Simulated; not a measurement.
# Os2Pb2Cl2O8, a composed functional: a self-consistent calculation at fixed positions

Program: an electronic-structure code (development build), plane waves with its own PAW datasets. The cell is a known structure type with other elements put in, at an estimated volume. It was generated, and needn't be a real material.

## Input

Lengths are in Å, energies in eV and positions fractional. Keys for the starting density, mixing and convergence are left out.

```yaml
crystal:
  lattice:
    - [5.59387225, 0.0, 0.0]
    - [0.0, 9.29577531, 0.0]
    - [0.0, 0.0, 4.39788719]
  atoms:
    - { symbol: Os, position: [0.0, 0.13176, 0.24821] }
    - { symbol: Os, position: [0.5, 0.86824, 0.74821] }
    - { symbol: Pb, position: [0.5, 0.32266, 0.7156] }
    - { symbol: Pb, position: [0.0, 0.67734, 0.2156] }
    - { symbol: Cl, position: [0.5, 0.5359, 0.1625] }
    - { symbol: Cl, position: [0.0, 0.4641, 0.6625] }
    - { symbol: O, position: [0.0, 0.9567, 0.143] }
    - { symbol: O, position: [0.5, 0.0433, 0.643] }
    - { symbol: O, position: [0.2526, 0.2225, 0.139] }
    - { symbol: O, position: [0.2474, 0.7775, 0.639] }
    - { symbol: O, position: [0.7474, 0.2225, 0.139] }
    - { symbol: O, position: [0.7526, 0.7775, 0.639] }
    - { symbol: O, position: [0.0, 0.133, 0.622] }
    - { symbol: O, position: [0.5, 0.867, 0.122] }
kpoints:
  mp_grid: { grid: [3, 2, 4], shift: [0.0, 0.0, 0.5] }
magnetization:
  spin_polarized: false
scf:
  occupations: { method: fermi_dirac }
  lower_state_search: "off"
hamiltonian:
  pseudopotentials: { kind: paw }
  xc: { exchange: rpw86, correlation: none }
basis:
  ecutwfc: 420
```

## Result

- Free energy: -53046.7524 eV per cell, -3789.0537 eV per atom (its zero depends on the PAW datasets)
- Energy extrapolated to zero smearing: -53046.5685 eV per cell
- Valence electrons: 122
- k-points at the start of the run: 8
- Spin: not polarised

Electrons near each atom are the smooth valence density's integral over a sphere (radii in Å: Os 1.40, Pb 1.40, Cl 1.28, O 0.95). The spheres may overlap, only waves up to 11 Å⁻¹ are summed, and the values aren't ionic charges.

| Atom | Electrons |
|---|---|
| Os 1 | 17.23 |
| Os 2 | 17.23 |
| Pb 3 | 11.74 |
| Pb 4 | 11.74 |
| Cl 5 | 6.23 |
| Cl 6 | 6.23 |
| O 7 | 5.81 |
| O 8 | 5.81 |
| O 9 | 5.79 |
| O 10 | 5.79 |
| O 11 | 5.79 |
| O 12 | 5.79 |
| O 13 | 5.88 |
| O 14 | 5.88 |

Long-wave Fourier components of the smooth valence density, as its integral over the cell times exp(-iG·r), in electrons:

| h k l | d, Å | Re | Im |
|---|---|---|---|
| 0 1 0 | 9.296 | 19.0 | 0.00 |
| 1 1 0 | 4.793 | 0.00 | -6.26 |
| 1 -1 0 | 4.793 | 0.00 | 6.26 |
| 0 2 0 | 4.648 | -16.9 | 0.00 |
| 0 1 1 | 3.975 | -5.96 | -1.18 |
| 0 1 -1 | 3.975 | 5.96 | -1.18 |
| 1 2 0 | 3.575 | 0.00 | -34.5 |
| 1 -2 0 | 3.575 | 0.00 | 34.5 |
| 1 0 1 | 3.457 | -1.66 | -29.5 |
| 1 0 -1 | 3.457 | -1.66 | 29.5 |
| 1 1 1 | 3.240 | 3.63 | -15.0 |
| 1 1 -1 | 3.240 | 3.63 | 15.0 |
| 1 -1 1 | 3.240 | 3.63 | -15.0 |
| 1 -1 -1 | 3.240 | 3.63 | 15.0 |

This state isn't known to be the ground state.
